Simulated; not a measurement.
# Ag2Ge2Ca, PBE: a self-consistent calculation at fixed positions

Program: an electronic-structure code (development build), plane waves with its own PAW datasets. The cell is strained, with displaced atoms. It was generated, and needn't be a real material.

## Input

Lengths are in Å, energies in eV and positions fractional. Keys for the starting density, mixing and convergence are left out.

```yaml
crystal:
  lattice:
    - [0.050431, 4.420701, -0.048672]
    - [4.403519, 0.050431, -0.041459]
    - [2.279301, 2.296995, -5.665806]
  atoms:
    - { symbol: Ag, position: [0.739329, 0.250135, 0.509128] }
    - { symbol: Ag, position: [0.257122, 0.757948, 0.484489] }
    - { symbol: Ge, position: [0.383706, 0.360734, 0.229749] }
    - { symbol: Ge, position: [0.597171, 0.637193, 0.780041] }
    - { symbol: Ca, position: [0.032097, 0.009299, 0.982217] }
kpoints:
  mp_grid: { grid: [5, 5, 3], shift: [0.5, 0.5, 0.0] }
magnetization:
  spin_polarized: false
scf:
  occupations: { method: fermi_dirac }
  lower_state_search: "off"
hamiltonian:
  pseudopotentials: { kind: paw }
  xc: pbe
basis:
  ecutwfc: 420
```

## Result

- Free energy: -25589.3283 eV per cell, -5117.8657 eV per atom (its zero depends on the PAW datasets)
- Energy extrapolated to zero smearing: -25589.2986 eV per cell
- Valence electrons: 76
- k-points at the start of the run: 38
- Spin: not polarised

Electrons near each atom are the smooth valence density's integral over a sphere (radii in Å: Ag 1.40, Ge 1.40, Ca 1.40). The spheres may overlap, only waves up to 11 Å⁻¹ are summed, and the values aren't ionic charges.

| Atom | Electrons |
|---|---|
| Ag 1 | 18.10 |
| Ag 2 | 18.10 |
| Ge 3 | 12.95 |
| Ge 4 | 12.93 |
| Ca 5 | 8.35 |

Long-wave Fourier components of the smooth valence density, as its integral over the cell times exp(-iG·r), in electrons:

| h k l | d, Å | Re | Im |
|---|---|---|---|
| 0 0 1 | 5.619 | -21.4 | 0.12 |
| 1 0 1 | 4.143 | -10.3 | -1.15 |
| 0 1 1 | 4.125 | -10.7 | 0.83 |
| 1 0 0 | 4.083 | -12.5 | -2.47 |
| 0 1 0 | 4.074 | -6.86 | -0.51 |
| 1 1 1 | 3.155 | -0.77 | -0.31 |
| 1 -1 0 | 3.084 | -0.95 | -0.73 |
| 1 0 2 | 2.888 | 18.2 | 0.23 |
| 0 1 2 | 2.879 | 9.18 | 0.45 |
| 1 0 -1 | 2.828 | 17.3 | -0.84 |
| 0 1 -1 | 2.827 | 14.9 | -0.33 |
| 0 0 2 | 2.809 | 11.1 | 3.23 |
| 1 1 2 | 2.785 | 34.1 | 0.45 |
| 1 1 0 | 2.718 | 28.8 | -1.61 |

This state isn't known to be the ground state.
